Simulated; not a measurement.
# F6CuSn, r2SCAN: a self-consistent calculation at fixed positions

Program: an electronic-structure code (development build), plane waves with its own PAW datasets. The cell is strained, with displaced atoms. It was generated, and needn't be a real material.

## Input

Lengths are in Å, energies in eV and positions fractional. Keys for the starting density, mixing and convergence are left out.

```yaml
crystal:
  lattice:
    - [2.49141, 4.355262, -0.001208]
    - [-2.493427, 4.356427, -0.054808]
    - [-2.444622, 1.423486, 4.405392]
  atoms:
    - { symbol: F, position: [0.375135, 0.583681, 0.211357] }
    - { symbol: F, position: [0.012354, 0.173618, 0.215524] }
    - { symbol: F, position: [0.785379, 0.760452, 0.242536] }
    - { symbol: F, position: [0.646087, 0.402169, 0.78834] }
    - { symbol: F, position: [0.015068, 0.794988, 0.761389] }
    - { symbol: F, position: [0.211117, 0.211994, 0.795854] }
    - { symbol: Cu, position: [0.481379, 0.027097, 0.452484] }
    - { symbol: Sn, position: [0.052039, 0.97059, 0.020941] }
kpoints:
  mp_grid: { grid: [4, 5, 4], shift: [0.0, 0.0, 0.0] }
magnetization:
  spin_polarized: false
scf:
  occupations: { method: tetrahedron }
  lower_state_search: "off"
hamiltonian:
  pseudopotentials: { kind: paw }
  xc: r2scan
basis:
  ecutwfc: 500
```

## Result

- Free energy: -17521.6307 eV per cell, -2190.2038 eV per atom (its zero depends on the PAW datasets)
- Valence electrons: 75
- k-points at the start of the run: 42
- Spin: not polarised

Electrons near each atom are the smooth valence density's integral over a sphere (radii in Å: F 0.96, Cu 1.40, Sn 1.40). The spheres may overlap, only waves up to 11 Å⁻¹ are summed, and the values aren't ionic charges.

| Atom | Electrons |
|---|---|
| F 1 | 7.10 |
| F 2 | 6.93 |
| F 3 | 6.69 |
| F 4 | 6.79 |
| F 5 | 6.72 |
| F 6 | 6.85 |
| Cu 7 | 17.69 |
| Sn 8 | 15.52 |

Long-wave Fourier components of the smooth valence density, as its integral over the cell times exp(-iG·r), in electrons:

| h k l | d, Å | Re | Im |
|---|---|---|---|
| 0 0 1 | 4.441 | 1.54 | -6.13 |
| 1 1 0 | 4.156 | -0.99 | -1.87 |
| 1 0 0 | 4.129 | 0.60 | -5.47 |
| 0 1 1 | 4.085 | -0.17 | -3.63 |
| 0 1 0 | 3.671 | 20.4 | -0.81 |
| 1 1 1 | 3.624 | 22.0 | 0.24 |
| 1 0 -1 | 3.607 | 21.5 | -6.74 |
| 1 1 -1 | 2.662 | 24.4 | -6.49 |
| 1 0 1 | 2.655 | 21.6 | 1.72 |
| 0 1 2 | 2.607 | 25.2 | 3.76 |
| 1 2 1 | 2.509 | 3.72 | -1.57 |
| 2 1 0 | 2.509 | 13.4 | -2.87 |
| 1 -1 -1 | 2.492 | 4.72 | 0.58 |
| 0 1 -1 | 2.295 | -11.5 | 5.82 |

This state isn't known to be the ground state.
